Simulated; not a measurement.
# Sc2Au2Ge2, r2SCAN: a self-consistent calculation at fixed positions

Program: an electronic-structure code (development build), plane waves with its own PAW datasets. The cell is a crystal's, with a point defect. It was generated, and needn't be a real material.

## Input

Lengths are in Å, energies in eV and positions fractional. Keys for the starting density, mixing and convergence are left out.

```yaml
crystal:
  lattice:
    - [2.233394, 3.597125, 0.06242]
    - [-2.203339, 3.579773, 0.025995]
    - [0.057881, 0.081113, 6.465457]
  atoms:
    - { symbol: Sc, position: [0.989743, 0.003695, 0.020629] }
    - { symbol: Au, position: [0.01502, 0.972055, 0.49126] }
    - { symbol: Ge, position: [0.323857, 0.367172, 0.29681] }
    - { symbol: Ge, position: [0.665053, 0.662395, 0.798706] }
    - { symbol: Sc, position: [0.311438, 0.345324, 0.682586] }
    - { symbol: Au, position: [0.648971, 0.649303, 0.204032] }
kpoints:
  mp_grid: { grid: [5, 5, 3], shift: [0.5, 0.0, 0.0] }
magnetization:
  spin_polarized: false
scf:
  occupations: { method: methfessel_paxton, width: 0.252 }
  lower_state_search: "off"
hamiltonian:
  pseudopotentials: { kind: paw }
  xc: r2scan
basis:
  ecutwfc: 500
```

## Result

- Free energy: -39215.3736 eV per cell, -6535.8956 eV per atom (its zero depends on the PAW datasets)
- Energy extrapolated to zero smearing: -39215.3711 eV per cell
- Valence electrons: 88
- k-points at the start of the run: 38
- Spin: not polarised

Electrons near each atom are the smooth valence density's integral over a sphere (radii in Å: Sc 1.40, Au 1.40, Ge 1.40). The spheres may overlap, only waves up to 11 Å⁻¹ are summed, and the values aren't ionic charges.

| Atom | Electrons |
|---|---|
| Sc 1 | 9.62 |
| Au 2 | 18.04 |
| Ge 3 | 13.51 |
| Ge 4 | 13.32 |
| Sc 5 | 9.96 |
| Au 6 | 18.28 |

Long-wave Fourier components of the smooth valence density, as the integral over the cell of the density times exp(-iG·r), in electrons:

| h k l | d, Å | Re | Im |
|---|---|---|---|
| 0 0 1 | 6.463 | -6.48 | -9.73 |
| 1 0 0 | 3.786 | -0.20 | 3.03 |
| 0 1 0 | 3.760 | -4.35 | 8.44 |
| 1 1 0 | 3.587 | 3.72 | -4.88 |
| 1 0 1 | 3.307 | -8.83 | 15.2 |
| 0 1 -1 | 3.252 | -5.21 | 4.14 |
| 0 1 1 | 3.248 | -6.46 | 11.2 |
| 0 0 2 | 3.232 | -12.7 | -0.84 |
| 1 0 -1 | 3.228 | -5.39 | 9.68 |
| 1 1 1 | 3.170 | -4.41 | -14.1 |
| 1 1 -1 | 3.104 | -6.81 | -9.27 |
| 1 0 2 | 2.492 | 28.3 | -3.93 |
| 0 1 -2 | 2.453 | 29.3 | -1.97 |
| 0 1 2 | 2.449 | 29.4 | -3.51 |

This state isn't known to be the ground state.
